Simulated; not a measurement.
# La6S8, PBE: a self-consistent calculation at fixed positions

Program: an electronic-structure code (development build), plane waves with its own PAW datasets. The cell is a slab in vacuum. It was generated, and needn't be a real material.

## Input

Lengths are in Å, energies in eV and positions fractional. Keys for the starting density, mixing and convergence are left out.

```yaml
crystal:
  lattice:
    - [7.148274, 0.0, 0.0]
    - [-2.359478, -7.363104, 0.0]
    - [0.0, 0.0, 19.71851537]
  atoms:
    - { symbol: La, position: [0.553893, 0.164036, 0.39638546] }
    - { symbol: La, position: [0.050628, 0.131315, 0.47887996] }
    - { symbol: La, position: [0.421563, 0.252083, 0.6308472] }
    - { symbol: La, position: [0.425496, 0.749863, 0.55510625] }
    - { symbol: La, position: [0.359103, 0.589189, 0.35821888] }
    - { symbol: La, position: [0.868211, 0.579583, 0.51457869] }
    - { symbol: S, position: [0.67209, 0.636665, 0.64178112] }
    - { symbol: S, position: [0.107979, 0.415476, 0.59347869] }
    - { symbol: S, position: [0.91884, 0.403494, 0.39665782] }
    - { symbol: S, position: [0.72404, 0.843161, 0.43209291] }
    - { symbol: S, position: [0.111192, 0.918568, 0.58626357] }
    - { symbol: S, position: [0.42846, 0.402545, 0.48494072] }
    - { symbol: S, position: [0.211679, 0.832186, 0.44003406] }
    - { symbol: S, position: [0.672964, 0.157016, 0.5473662] }
kpoints:
  mp_grid: { grid: [3, 3, 1], shift: [0.5, 0.5, 0.0] }
magnetization:
  spin_polarized: false
scf:
  occupations: { method: fermi_dirac }
hamiltonian:
  pseudopotentials: { kind: paw }
  xc: pbe
basis:
  ecutwfc: 420
```

## Result

- Free energy: -44740.6946 eV per cell, -3195.7639 eV per atom (its zero depends on the PAW datasets)
- Energy extrapolated to zero smearing: -44740.5726 eV per cell
- Valence electrons: 114
- k-points at the start of the run: 5
- Spin: not polarised

Electrons near each atom are the smooth valence density's integral over a sphere (radii in Å: La 1.40, S 1.32). The spheres may overlap, only waves up to 11 Å⁻¹ are summed, and the values aren't ionic charges.

| Atom | Electrons |
|---|---|
| La 1 | 8.19 |
| La 2 | 8.20 |
| La 3 | 8.17 |
| La 4 | 8.18 |
| La 5 | 8.14 |
| La 6 | 8.19 |
| S 7 | 5.28 |
| S 8 | 5.30 |
| S 9 | 5.39 |
| S 10 | 5.32 |
| S 11 | 5.33 |
| S 12 | 5.39 |
| S 13 | 5.36 |
| S 14 | 5.35 |

Long-wave Fourier components of the smooth valence density, as its integral over the cell times exp(-iG·r), in electrons:

| h k l | d, Å | Re | Im |
|---|---|---|---|
| 0 0 1 | 19.718 | -94.6 | 0.24 |
| 0 0 2 | 9.859 | 49.8 | -0.56 |
| 0 1 0 | 7.363 | -8.59 | -2.52 |
| 0 1 1 | 6.898 | 5.45 | 1.83 |
| 0 1 -1 | 6.898 | 4.23 | 1.68 |
| 1 0 0 | 6.807 | -11.0 | -4.96 |
| 0 0 3 | 6.573 | -7.03 | 0.58 |
| 1 0 1 | 6.435 | 5.81 | 2.97 |
| 1 0 -1 | 6.435 | 5.81 | 3.30 |
| 1 -1 0 | 5.992 | 0.28 | -1.90 |
| 0 1 2 | 5.899 | 3.02 | 1.30 |
| 0 1 -2 | 5.899 | 2.45 | -0.84 |
| 1 -1 1 | 5.734 | 8.15 | 9.78 |
| 1 -1 -1 | 5.734 | -6.81 | -6.16 |

This state isn't known to be the ground state.
